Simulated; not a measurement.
# Rh2PSi2, PBEsol with spin-orbit coupling: a self-consistent calculation at fixed positions

Program: an electronic-structure code (development build), plane waves with its own PAW datasets. The cell is a known structure type with other elements put in, at an estimated volume. It was generated, and needn't be a real material.

## Input

Lengths are in Å, energies in eV and positions fractional. Keys for the starting density, mixing and convergence are left out.

```yaml
crystal:
  lattice:
    - [0.0, 3.861776, 0.0]
    - [3.861776, 0.0, 0.0]
    - [1.930888, 1.930888, -4.671297]
  atoms:
    - { symbol: Rh, position: [0.75, 0.25, 0.5], spin: 1, spin_axis: [0.35685, 0.35685, -0.86331] }
    - { symbol: Rh, position: [0.25, 0.75, 0.5], spin: 1, spin_axis: [0.35685, 0.35685, -0.86331] }
    - { symbol: P, position: [0.0, 0.0, 0.0] }
    - { symbol: Si, position: [0.39, 0.39, 0.22] }
    - { symbol: Si, position: [0.61, 0.61, 0.78] }
kpoints:
  mp_grid: { grid: [5, 5, 4], shift: [0.5, 0.5, 0.5] }
magnetization:
  noncollinear: true
  spin_orbit: true
scf:
  occupations: { method: fermi_dirac }
hamiltonian:
  pseudopotentials: { kind: paw_fr }
  xc: pbesol
basis:
  ecutwfc: 420
```

## Result

- Free energy: -14664.7819 eV per cell, -2932.9564 eV per atom (its zero depends on the PAW datasets)
- Energy extrapolated to zero smearing: -14664.7477 eV per cell
- Valence electrons: 47
- k-points at the start of the run: 30
- Spin: spinor wavefunctions, with every site's spin moment under 0.01 μB

Electrons near each atom are the smooth valence density's integral over a sphere (radii in Å: Rh 1.40, P 1.39, Si 1.40). The spheres may overlap, only waves up to 11 Å⁻¹ are summed, and the values aren't ionic charges.

| Atom | Electrons |
|---|---|
| Rh 1 | 16.76 |
| Rh 2 | 16.76 |
| P 3 | 4.13 |
| Si 4 | 4.29 |
| Si 5 | 4.29 |

Long-wave Fourier components of the smooth valence density, as its integral over the cell times exp(-iG·r), in electrons:

| h k l | d, Å | Re | Im |
|---|---|---|---|
| 0 0 1 | 4.671 | -23.6 | 0.00 |
| 0 1 0 | 3.569 | -0.20 | 0.00 |
| 0 1 1 | 3.569 | -0.20 | 0.00 |
| 1 0 0 | 3.569 | -0.20 | 0.00 |
| 1 0 1 | 3.569 | -0.20 | 0.00 |
| 1 1 1 | 2.731 | -16.7 | 0.00 |
| 1 -1 0 | 2.731 | -16.8 | 0.00 |
| 0 1 2 | 2.424 | 1.34 | 0.00 |
| 0 1 -1 | 2.424 | 1.34 | 0.00 |
| 1 0 2 | 2.424 | 1.34 | 0.00 |
| 1 0 -1 | 2.424 | 1.34 | 0.00 |
| 1 1 0 | 2.357 | 17.7 | 0.00 |
| 1 1 2 | 2.357 | 17.7 | 0.00 |
| 1 -1 1 | 2.357 | 17.7 | 0.00 |

This state isn't known to be the ground state.
